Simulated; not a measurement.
# Bi2Se2Te, PBE: a self-consistent calculation at fixed positions

Program: an electronic-structure code (development build), plane waves with its own PAW datasets. The cell matches entry 9004849 of the Crystallography Open Database, at 1.017 times its volume per atom.

## Input

Lengths are in Å, energies in eV and positions fractional. Keys for the starting density, mixing and convergence are left out.

```yaml
crystal:
  lattice:
    - [4.206975, 0.0, 0.0]
    - [-2.103487, 3.643353, 0.0]
    - [-2.103487, 1.214451, 9.767996]
  atoms:
    - { symbol: Bi, position: [0.39806, 0.60194, 0.19418] }
    - { symbol: Bi, position: [0.60194, 0.39806, 0.80582] }
    - { symbol: Se, position: [0.2116, 0.7884, 0.6348] }
    - { symbol: Se, position: [0.7884, 0.2116, 0.3652] }
    - { symbol: Te, position: [0.0, 0.0, 0.0] }
kpoints:
  mp_grid: { grid: [5, 5, 2], shift: [0.5, 0.5, 0.0] }
magnetization:
  spin_polarized: false
scf:
  occupations: { method: fermi_dirac }
  lower_state_search: "off"
hamiltonian:
  pseudopotentials: { kind: paw }
  xc: pbe
basis:
  ecutwfc: 420
```

## Result

- Free energy: -42712.3240 eV per cell, -8542.4648 eV per atom (its zero depends on the PAW datasets)
- Energy extrapolated to zero smearing: -42712.3233 eV per cell
- Valence electrons: 78
- k-points at the start of the run: 18
- Spin: not polarised

Electrons near each atom are the smooth valence density's integral over a sphere (radii in Å: Bi 1.40, Se 1.40, Te 1.40). The spheres may overlap, only waves up to 11 Å⁻¹ are summed, and the values aren't ionic charges.

| Atom | Electrons |
|---|---|
| Bi 1 | 12.68 |
| Bi 2 | 12.68 |
| Se 3 | 14.82 |
| Se 4 | 14.82 |
| Te 5 | 14.24 |

Long-wave Fourier components of the smooth valence density, as its integral over the cell times exp(-iG·r), in electrons:

| h k l | d, Å | Re | Im |
|---|---|---|---|
| 0 0 1 | 9.768 | 4.24 | 0.00 |
| 0 0 2 | 4.884 | -7.87 | 0.00 |
| 0 1 0 | 3.615 | 1.68 | 0.00 |
| 1 -1 -1 | 3.615 | 1.69 | 0.00 |
| 1 0 0 | 3.615 | 1.68 | 0.00 |
| 0 1 1 | 3.536 | -5.31 | 0.00 |
| 1 -1 0 | 3.536 | -5.30 | 0.00 |
| 1 0 -1 | 3.536 | -5.31 | 0.00 |
| 1 -1 -2 | 3.262 | 8.87 | 0.00 |
| 0 1 -1 | 3.262 | 8.87 | 0.00 |
| 1 0 1 | 3.262 | 8.87 | 0.00 |
| 0 0 3 | 3.256 | 14.2 | 0.00 |
| 0 1 2 | 3.094 | 46.5 | 0.00 |
| 1 -1 1 | 3.094 | 46.5 | 0.00 |

This state isn't known to be the ground state.
